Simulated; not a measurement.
# CaVO2, a composed functional: a self-consistent calculation at fixed positions

Program: an electronic-structure code (development build), plane waves with its own PAW datasets. The cell is a known structure type with other elements put in, at an estimated volume. It was generated, and needn't be a real material.

## Input

Lengths are in Å, energies in eV and positions fractional. Keys for the starting density, mixing and convergence are left out.

```yaml
crystal:
  lattice:
    - [3.89169357, 0.0, 0.0]
    - [0.0, 3.89169357, 0.0]
    - [0.0, 0.0, 3.3551088]
  atoms:
    - { symbol: Ca, position: [0.5, 0.5, 0.5] }
    - { symbol: V, position: [0.0, 0.0, 0.0] }
    - { symbol: O, position: [0.5, 0.0, 0.0] }
    - { symbol: O, position: [0.0, 0.5, 0.0] }
kpoints:
  mp_grid: { grid: [5, 5, 5], shift: [0.5, 0.5, 0.0] }
magnetization:
  spin_polarized: false
scf:
  occupations: { method: fermi_dirac, width: 0.0423 }
  lower_state_search: "off"
hamiltonian:
  pseudopotentials: { kind: paw }
  xc: { exchange: { b88: 0.74, rpbe: 0.26 }, correlation: pbe }
basis:
  ecutwfc: 420
```

## Result

- Free energy: -5881.4447 eV per cell, -1470.3612 eV per atom (its zero depends on the PAW datasets)
- Energy extrapolated to zero smearing: -5881.4389 eV per cell
- Valence electrons: 35
- k-points at the start of the run: 18
- Spin: not polarised

Electrons near each atom are the smooth valence density's integral over a sphere (radii in Å: Ca 1.40, V 1.40, O 0.95). The spheres may overlap, only waves up to 11 Å⁻¹ are summed, and the values aren't ionic charges.

| Atom | Electrons |
|---|---|
| Ca 1 | 8.52 |
| V 2 | 12.86 |
| O 3 | 5.71 |
| O 4 | 5.71 |

Long-wave Fourier components of the smooth valence density, as its integral over the cell times exp(-iG·r), in electrons:

| h k l | d, Å | Re | Im |
|---|---|---|---|
| 0 1 0 | 3.892 | 2.98 | 0.00 |
| 1 0 0 | 3.892 | 2.98 | 0.00 |
| 0 0 1 | 3.355 | 12.2 | 0.00 |
| 1 1 0 | 2.752 | 4.60 | 0.00 |
| 1 -1 0 | 2.752 | 4.60 | 0.00 |
| 0 1 1 | 2.541 | 12.0 | 0.00 |
| 0 1 -1 | 2.541 | 12.0 | 0.00 |
| 1 0 1 | 2.541 | 12.0 | 0.00 |
| 1 0 -1 | 2.541 | 12.0 | 0.00 |
| 1 1 1 | 2.128 | -4.41 | 0.00 |
| 1 1 -1 | 2.128 | -4.41 | 0.00 |
| 1 -1 1 | 2.128 | -4.41 | 0.00 |
| 1 -1 -1 | 2.128 | -4.41 | 0.00 |
| 0 2 0 | 1.946 | 14.8 | 0.00 |

This state isn't known to be the ground state.
